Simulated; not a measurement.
# F6Rb2KCr, a composed functional: a self-consistent calculation at fixed positions

Program: an electronic-structure code (development build), plane waves with its own PAW datasets. The cell is a slab in vacuum. It was generated, and needn't be a real material.

## Input

Lengths are in Å, energies in eV and positions fractional. Keys for the starting density, mixing and convergence are left out.

```yaml
crystal:
  lattice:
    - [6.232165, 0.0, 0.0]
    - [2.942663, 5.284933, 0.0]
    - [0.0, 0.0, 13.301511]
  atoms:
    - { symbol: F, position: [0.443049, 0.428399, 0.256638] }
    - { symbol: F, position: [0.801491, 0.259298, 0.042649] }
    - { symbol: F, position: [0.805561, 0.844038, 0.036471] }
    - { symbol: F, position: [0.416953, 0.003912, 0.259604] }
    - { symbol: F, position: [0.257699, 0.809479, 0.050311] }
    - { symbol: F, position: [0.005563, 0.41216, 0.243684] }
    - { symbol: Rb, position: [0.276383, 0.292163, 0.051743] }
    - { symbol: Rb, position: [0.947045, 0.98489, 0.266541] }
    - { symbol: K, position: [0.62907, 0.64542, 0.148616] }
    - { symbol: Cr, position: [0.260685, 0.303453, 0.339176], spin: 3.0 }
kpoints:
  mp_grid: { grid: [4, 4, 1], shift: [0.0, 0.0, 0.0] }
magnetization:
  spin_polarized: true
scf:
  occupations: { method: fermi_dirac }
hamiltonian:
  pseudopotentials: { kind: paw }
  xc: { exchange: r2scan, correlation: pbe }
basis:
  ecutwfc: 500
```

## Result

- Free energy: -16341.6780 eV per cell, -1634.1678 eV per atom (its zero depends on the PAW datasets)
- Energy extrapolated to zero smearing: -16341.6092 eV per cell
- Valence electrons: 83
- k-points at the start of the run: 10
- Spin: collinear
- Total spin moment of the cell: about 3.0 μB

Electrons near each atom are the smooth valence density's integral over a sphere (radii in Å: F 0.96, Rb 1.40, K 1.40, Cr 1.40). The spheres may overlap, only waves up to 11 Å⁻¹ are summed, and the values aren't ionic charges. The spin moments are the program's own, from other spheres that don't overlap.

| Atom | Electrons | Spin moment, μB |
|---|---|---|
| F 1 | 6.74 | 0.05 |
| F 2 | 6.56 | -0.40 |
| F 3 | 6.55 | -0.41 |
| F 4 | 6.75 | -0.01 |
| F 5 | 6.62 | -0.27 |
| F 6 | 6.76 | 0.00 |
| Rb 7 | 7.45 | 0.00 |
| Rb 8 | 7.45 | 0.00 |
| K 9 | 7.96 | -0.01 |
| Cr 10 | 13.42 | 2.89 |

Long-wave Fourier components of the smooth valence density, as its integral over the cell times exp(-iG·r), in electrons:

| h k l | d, Å | Re | Im |
|---|---|---|---|
| 0 0 1 | 13.302 | 25.3 | -56.0 |
| 0 0 2 | 6.651 | -11.9 | -8.88 |
| 1 0 0 | 5.445 | -1.83 | -11.1 |
| 1 1 0 | 5.291 | -10.5 | 1.37 |
| 0 1 0 | 5.285 | -2.58 | -12.7 |
| 1 0 1 | 5.039 | -9.91 | 12.1 |
| 1 0 -1 | 5.039 | 11.2 | 5.74 |
| 1 1 1 | 4.916 | 6.53 | 6.28 |
| 1 1 -1 | 4.916 | 6.92 | -14.2 |
| 0 1 1 | 4.912 | -8.92 | 12.4 |
| 0 1 -1 | 4.912 | 13.6 | 3.70 |
| 0 0 3 | 4.434 | 24.6 | 2.60 |
| 1 0 2 | 4.213 | 16.9 | 9.75 |
| 1 0 -2 | 4.213 | -8.80 | 5.99 |

This state isn't known to be the ground state.
